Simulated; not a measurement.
# Ag4Y2In2, PBE: a self-consistent calculation at fixed positions

Program: an electronic-structure code (development build), plane waves with its own PAW datasets. The cell is strained, with displaced atoms. It was generated, and needn't be a real material.

## Input

Lengths are in Å, energies in eV and positions fractional. Keys for the starting density, mixing and convergence are left out.

```yaml
crystal:
  lattice:
    - [-3.558049, 0.05137, 3.418876]
    - [3.652457, 0.058096, 3.513284]
    - [0.006726, 6.880084, 0.109466]
  atoms:
    - { symbol: Ag, position: [0.983378, 0.450397, 0.273381] }
    - { symbol: Ag, position: [0.511342, 0.994675, 0.73467] }
    - { symbol: Ag, position: [0.99195, 0.518256, 0.721852] }
    - { symbol: Ag, position: [0.52048, 0.991928, 0.250236] }
    - { symbol: "Y", position: [0.004224, 0.024137, 0.49361] }
    - { symbol: "Y", position: [0.495148, 0.499812, 0.017088] }
    - { symbol: In, position: [0.015876, 0.967962, 0.019852] }
    - { symbol: In, position: [0.463225, 0.465293, 0.463427] }
kpoints:
  mp_grid: { grid: [4, 4, 3], shift: [0.0, 0.5, 0.5] }
magnetization:
  spin_polarized: false
scf:
  occupations: { method: fermi_dirac }
  lower_state_search: "off"
hamiltonian:
  pseudopotentials: { kind: paw }
  xc: pbe
basis:
  ecutwfc: 420
```

## Result

- Free energy: -49257.4221 eV per cell, -6157.1778 eV per atom (its zero depends on the PAW datasets)
- Energy extrapolated to zero smearing: -49257.3641 eV per cell
- Valence electrons: 124
- k-points at the start of the run: 24
- Spin: not polarised

Electrons near each atom are the smooth valence density's integral over a sphere (radii in Å: Ag 1.40, Y 1.40, In 1.40). The spheres may overlap, only waves up to 11 Å⁻¹ are summed, and the values aren't ionic charges.

| Atom | Electrons |
|---|---|
| Ag 1 | 18.24 |
| Ag 2 | 18.06 |
| Ag 3 | 18.06 |
| Ag 4 | 18.18 |
| Y 5 | 8.98 |
| Y 6 | 8.84 |
| In 7 | 11.45 |
| In 8 | 11.56 |

Long-wave Fourier components of the smooth valence density, as the integral over the cell of the density times exp(-iG·r), in electrons:

| h k l | d, Å | Re | Im |
|---|---|---|---|
| 0 0 1 | 6.878 | -7.17 | -5.57 |
| 0 1 0 | 5.063 | 0.83 | -3.18 |
| 1 0 0 | 4.930 | 0.31 | 1.86 |
| 0 1 1 | 4.125 | 1.25 | 6.12 |
| 1 0 1 | 4.048 | 2.00 | 2.05 |
| 0 1 -1 | 4.031 | 13.8 | 4.41 |
| 1 0 -1 | 3.966 | 0.02 | -0.69 |
| 1 -1 0 | 3.604 | -26.3 | 3.14 |
| 1 1 0 | 3.464 | -26.1 | 0.52 |
| 0 0 2 | 3.439 | -26.0 | -2.55 |
| 1 -1 -1 | 3.194 | -0.36 | 0.60 |
| 1 -1 1 | 3.191 | 10.8 | -6.90 |
| 1 1 1 | 3.134 | 1.54 | -5.21 |
| 1 1 -1 | 3.055 | 10.7 | 3.52 |

This state isn't known to be the ground state.
